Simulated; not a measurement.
# S6K2FSe, a composed functional: a self-consistent calculation at fixed positions

Program: an electronic-structure code (development build), plane waves with its own PAW datasets. The cell is a crystal's, with a point defect. It was generated, and needn't be a real material.

## Input

Lengths are in Å, energies in eV and positions fractional. Keys for the starting density, mixing and convergence are left out.

```yaml
crystal:
  lattice:
    - [7.647254, 0.261968, -0.02776]
    - [0.213089, 6.271352, -0.016378]
    - [-1.575821, -0.066207, 5.045729]
  atoms:
    - { symbol: S, position: [0.688862, 0.041389, 0.328758] }
    - { symbol: S, position: [0.299355, 0.530583, 0.669412] }
    - { symbol: S, position: [0.304572, 0.963866, 0.671453] }
    - { symbol: S, position: [0.692713, 0.463417, 0.327516] }
    - { symbol: K, position: [0.283999, 0.255463, 0.151141] }
    - { symbol: K, position: [0.707624, 0.743851, 0.85537] }
    - { symbol: F, position: [0.884427, 0.252808, 0.777345] }
    - { symbol: Se, position: [0.122585, 0.748608, 0.221309] }
    - { symbol: S, position: [0.822807, 0.242256, 0.421505] }
    - { symbol: S, position: [0.167477, 0.751945, 0.568065] }
kpoints:
  mp_grid: { grid: [3, 3, 4], shift: [0.0, 0.5, 0.0] }
magnetization:
  spin_polarized: false
scf:
  occupations: { method: fermi_dirac, width: 0.0121 }
  lower_state_search: "off"
hamiltonian:
  pseudopotentials: { kind: paw }
  xc:
    exchange: { pbe: { weight: 1.0, kappa: 0.521, mu: 0.2227 } }
    correlation: pbesol
basis:
  ecutwfc: 420
```

## Result

- Free energy: -14757.1990 eV per cell, -1475.7199 eV per atom (its zero depends on the PAW datasets)
- Energy extrapolated to zero smearing: -14757.1953 eV per cell
- Valence electrons: 77
- k-points at the start of the run: 19
- Spin: not polarised

Electrons near each atom are the smooth valence density's integral over a sphere (radii in Å: S 1.32, K 1.40, F 0.96, Se 1.40). The spheres may overlap, only waves up to 11 Å⁻¹ are summed, and the values aren't ionic charges.

| Atom | Electrons |
|---|---|
| S 1 | 6.11 |
| S 2 | 6.09 |
| S 3 | 5.95 |
| S 4 | 6.11 |
| K 5 | 7.85 |
| K 6 | 7.84 |
| F 7 | 6.68 |
| Se 8 | 15.80 |
| S 9 | 7.23 |
| S 10 | 7.86 |

Long-wave Fourier components of the smooth valence density, as its integral over the cell times exp(-iG·r), in electrons:

| h k l | d, Å | Re | Im |
|---|---|---|---|
| 1 0 0 | 7.280 | 9.68 | -6.03 |
| 0 1 0 | 6.260 | -0.57 | 7.49 |
| 0 0 1 | 5.040 | -4.46 | -7.73 |
| 1 1 0 | 4.903 | 11.5 | 5.17 |
| 1 0 -1 | 4.889 | 6.15 | 4.13 |
| 1 -1 0 | 4.604 | -11.4 | -4.80 |
| 1 1 -1 | 3.945 | -27.8 | 5.07 |
| 0 1 -1 | 3.935 | -2.75 | 1.37 |
| 0 1 1 | 3.917 | 1.86 | 1.32 |
| 1 -1 -1 | 3.768 | 26.1 | -5.19 |
| 1 0 1 | 3.660 | -7.07 | -4.75 |
| 2 0 0 | 3.640 | -23.5 | -7.42 |
| 2 0 -1 | 3.491 | 20.1 | -1.61 |
| 2 1 0 | 3.237 | 25.1 | 0.43 |

This state isn't known to be the ground state.
